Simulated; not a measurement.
# Sr2V2O6, r2SCAN +U: a self-consistent calculation at fixed positions

Program: an electronic-structure code (development build), plane waves with its own PAW datasets. The cell matches entry 1512117 of the Crystallography Open Database, at 0.963 times its volume per atom.

## Input

Lengths are in Å, energies in eV and positions fractional. Keys for the starting density, mixing and convergence are left out.

```yaml
crystal:
  lattice:
    - [3.79250278, 3.79250278, 0.0]
    - [0.0, 3.79250278, 3.79250278]
    - [3.79250278, 0.0, 3.79250278]
  atoms:
    - { symbol: Sr, position: [0.25, 0.25, 0.25], spin: 0.0 }
    - { symbol: Sr, position: [0.75, 0.75, 0.75], spin: 0.0 }
    - { symbol: V, position: [0.0, 0.0, 0.0], spin: 2.0 }
    - { symbol: V, position: [0.5, 0.5, 0.5], spin: 2.0 }
    - { symbol: O, position: [0.25, 0.75, 0.25], spin: 0.0 }
    - { symbol: O, position: [0.75, 0.25, 0.75], spin: 0.0 }
    - { symbol: O, position: [0.25, 0.25, 0.75], spin: 0.0 }
    - { symbol: O, position: [0.75, 0.75, 0.25], spin: 0.0 }
    - { symbol: O, position: [0.25, 0.75, 0.75], spin: 0.0 }
    - { symbol: O, position: [0.75, 0.25, 0.25], spin: 0.0 }
kpoints:
  mp_grid: { grid: [4, 4, 4], shift: [0.0, 0.0, 0.0] }
magnetization:
  spin_polarized: true
scf:
  occupations: { method: fermi_dirac }
hamiltonian:
  pseudopotentials: { kind: paw }
  xc: r2scan
  hubbard:
    projectors: all-electron-ortho-atomic
    sites: [{ species: V, l: d, u_eff: 1.04 }]
basis:
  ecutwfc: 500
```

## Result

- Free energy: -16368.5006 eV per cell, -1636.8501 eV per atom (its zero depends on the PAW datasets)
- Energy extrapolated to zero smearing: -16368.4657 eV per cell
- Valence electrons: 82
- k-points at the start of the run: 36 (the crystal's symmetry wasn't imposed)
- Spin: collinear
- Total spin moment of the cell: about 2.0 μB

Electrons near each atom are the smooth valence density's integral over a sphere (radii in Å: Sr 1.40, V 1.40, O 0.95). The spheres may overlap, only waves up to 11 Å⁻¹ are summed, and the values aren't ionic charges. The spin moments are the program's own, from other spheres that don't overlap.

| Atom | Electrons | Spin moment, μB |
|---|---|---|
| Sr 1 | 8.11 | 0.00 |
| Sr 2 | 8.11 | 0.00 |
| V 3 | 13.72 | 0.83 |
| V 4 | 13.72 | 0.83 |
| O 5 | 5.81 | -0.03 |
| O 6 | 5.81 | -0.03 |
| O 7 | 5.81 | -0.04 |
| O 8 | 5.81 | -0.04 |
| O 9 | 5.81 | -0.03 |
| O 10 | 5.81 | -0.03 |

Long-wave Fourier components of the smooth valence density, as its integral over the cell times exp(-iG·r), in electrons:

| h k l | d, Å | Re | Im |
|---|---|---|---|
| 1 0 1 | 3.792 | 17.2 | 0.00 |
| 1 1 0 | 3.792 | 17.2 | 0.00 |
| 0 1 1 | 3.792 | 17.2 | 0.00 |
| 0 1 -1 | 2.682 | 14.6 | 0.00 |
| 1 2 1 | 2.682 | 14.6 | 0.00 |
| 1 -1 0 | 2.682 | 14.6 | 0.00 |
| 2 1 1 | 2.682 | 14.6 | 0.00 |
| 1 0 -1 | 2.682 | 14.6 | 0.00 |
| 1 1 2 | 2.682 | 14.7 | 0.00 |
| 2 1 2 | 2.287 | -0.04 | 0.00 |
| 1 0 2 | 2.287 | -0.04 | 0.00 |
| 1 1 -1 | 2.287 | 0.04 | 0.00 |
| 1 2 0 | 2.287 | 0.05 | 0.00 |
| 2 1 0 | 2.287 | 0.05 | 0.00 |

This state isn't known to be the ground state.
